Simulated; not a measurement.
# La2, LDA: a self-consistent calculation at fixed positions

Program: an electronic-structure code (development build), plane waves with its own PAW datasets. The cell is a known structure type with other elements put in, at an estimated volume. It was generated, and needn't be a real material.

## Input

Lengths are in Å, energies in eV and positions fractional. Keys for the starting density, mixing and convergence are left out.

```yaml
crystal:
  lattice:
    - [1.96433372, 3.28149912, -0.04755799]
    - [-1.94416205, 3.26985367, -0.02739929]
    - [-0.03197083, -0.06863498, 6.37125009]
  atoms:
    - { symbol: La, position: [0.335459, 0.309228, 0.239833] }
    - { symbol: La, position: [0.675816, 0.678541, 0.743774] }
kpoints:
  mp_grid: { grid: [5, 5, 3], shift: [0.5, 0.0, 0.0] }
magnetization:
  spin_polarized: false
scf:
  occupations: { method: fermi_dirac }
  lower_state_search: "off"
hamiltonian:
  pseudopotentials: { kind: paw }
  xc: lda
basis:
  ecutwfc: 420
```

## Result

- Free energy: -12152.0315 eV per cell, -6076.0158 eV per atom (its zero depends on the PAW datasets)
- Energy extrapolated to zero smearing: -12151.9720 eV per cell
- Valence electrons: 22
- k-points at the start of the run: 38
- Spin: not polarised

Electrons near each atom are the smooth valence density's integral over a sphere (radii in Å: La 1.40). The spheres may overlap, only waves up to 11 Å⁻¹ are summed, and the values aren't ionic charges.

| Atom | Electrons |
|---|---|
| La 1 | 8.20 |
| La 2 | 8.20 |

Long-wave Fourier components of the smooth valence density, as its integral over the cell times exp(-iG·r), in electrons:

| h k l | d, Å | Re | Im |
|---|---|---|---|
| 0 0 1 | 6.370 | 0.21 | 0.01 |
| 1 0 0 | 3.365 | -4.55 | 0.16 |
| 0 1 0 | 3.348 | -3.75 | -0.14 |
| 1 1 0 | 3.275 | -5.55 | -0.02 |
| 0 0 2 | 3.185 | -8.60 | -0.89 |
| 1 0 -1 | 3.000 | 6.84 | -0.60 |
| 0 1 -1 | 2.967 | 7.05 | -0.09 |
| 0 1 1 | 2.960 | -7.07 | -0.64 |
| 1 0 1 | 2.951 | -6.77 | -0.11 |
| 1 1 -1 | 2.939 | -6.06 | 0.29 |
| 1 1 1 | 2.887 | 5.76 | 0.31 |
| 1 0 -2 | 2.337 | 2.40 | -0.34 |
| 0 1 -2 | 2.311 | 1.97 | -0.13 |
| 1 1 -2 | 2.309 | 2.77 | -0.28 |

This state isn't known to be the ground state.
